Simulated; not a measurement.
# O6CaBa2W, HSE06: a self-consistent calculation at fixed positions

Program: an electronic-structure code (development build), plane waves with its own PAW datasets. The cell is strained, with displaced atoms. It was generated, and needn't be a real material.

## Input

Lengths are in Å, energies in eV and positions fractional. Keys for the starting density, mixing and convergence are left out.

```yaml
crystal:
  lattice:
    - [0.031838, 5.852719, -0.125761]
    - [6.11212, 0.031838, -0.024326]
    - [3.089202, 3.031318, -4.340828]
  atoms:
    - { symbol: O, position: [0.290326, 0.165804, 0.016271] }
    - { symbol: O, position: [0.19028, 0.725309, 0.001188] }
    - { symbol: O, position: [0.722311, 0.783749, 0.008736] }
    - { symbol: O, position: [0.769856, 0.253312, 0.029191] }
    - { symbol: Ca, position: [0.494498, 0.507757, 0.024524] }
    - { symbol: Ba, position: [0.692172, 0.23665, 0.538446] }
    - { symbol: Ba, position: [0.277782, 0.747214, 0.499098] }
    - { symbol: W, position: [0.019549, 0.020791, 0.989894] }
    - { symbol: O, position: [0.247448, 0.242593, 0.540274] }
    - { symbol: O, position: [0.782806, 0.77408, 0.435898] }
kpoints:
  mp_grid: { grid: [2, 2, 3], shift: [0, 0, 0] }
magnetization:
  spin_polarized: false
scf:
  occupations: { method: gaussian, width: 0.1558 }
hamiltonian:
  pseudopotentials: { kind: paw }
  xc: hse06
basis:
  ecutwfc: 420
```

## Result

The hybrid ran on the mesh above. Its free energy and density were then corrected to a 4×4×4 mesh, by adding the change that a PBE run showed between the two meshes.

- Free energy: -27526.7699 eV per cell, -2752.6770 eV per atom (its zero depends on the PAW datasets)
- Valence electrons: 80
- k-points at the start of the run: 8
- Spin: not polarised

Electrons near each atom are the smooth valence density's integral over a sphere (radii in Å: O 0.95, Ca 1.40, Ba 1.40, W 1.40). The spheres may overlap, only waves up to 11 Å⁻¹ are summed, and the values aren't ionic charges.

| Atom | Electrons |
|---|---|
| O 1 | 5.75 |
| O 2 | 5.71 |
| O 3 | 5.69 |
| O 4 | 5.69 |
| Ca 5 | 8.84 |
| Ba 6 | 7.41 |
| Ba 7 | 7.36 |
| W 8 | 12.88 |
| O 9 | 5.78 |
| O 10 | 5.74 |

Long-wave Fourier components of the smooth valence density, as the integral over the cell of the density times exp(-iG·r), in electrons:

| h k l | d, Å | Re | Im |
|---|---|---|---|
| 0 1 1 | 4.985 | 8.32 | 1.30 |
| 0 1 0 | 4.949 | 7.10 | -0.29 |
| 1 0 1 | 4.921 | 8.02 | 0.67 |
| 1 0 0 | 4.731 | 0.79 | -1.36 |
| 0 0 1 | 4.263 | 16.9 | -1.82 |
| 1 1 1 | 4.248 | 15.0 | -3.55 |
| 1 -1 0 | 4.204 | 14.6 | -2.61 |
| 1 1 2 | 3.065 | 10.2 | -3.05 |
| 0 2 1 | 3.056 | 13.2 | -5.24 |
| 1 -1 1 | 3.031 | 9.37 | -2.42 |
| 1 -1 -1 | 2.956 | 8.73 | 0.68 |
| 1 1 0 | 2.956 | 9.36 | 0.99 |
| 2 0 1 | 2.924 | 11.7 | -2.25 |
| 1 2 2 | 2.611 | -4.09 | -0.72 |

This state isn't known to be the ground state.
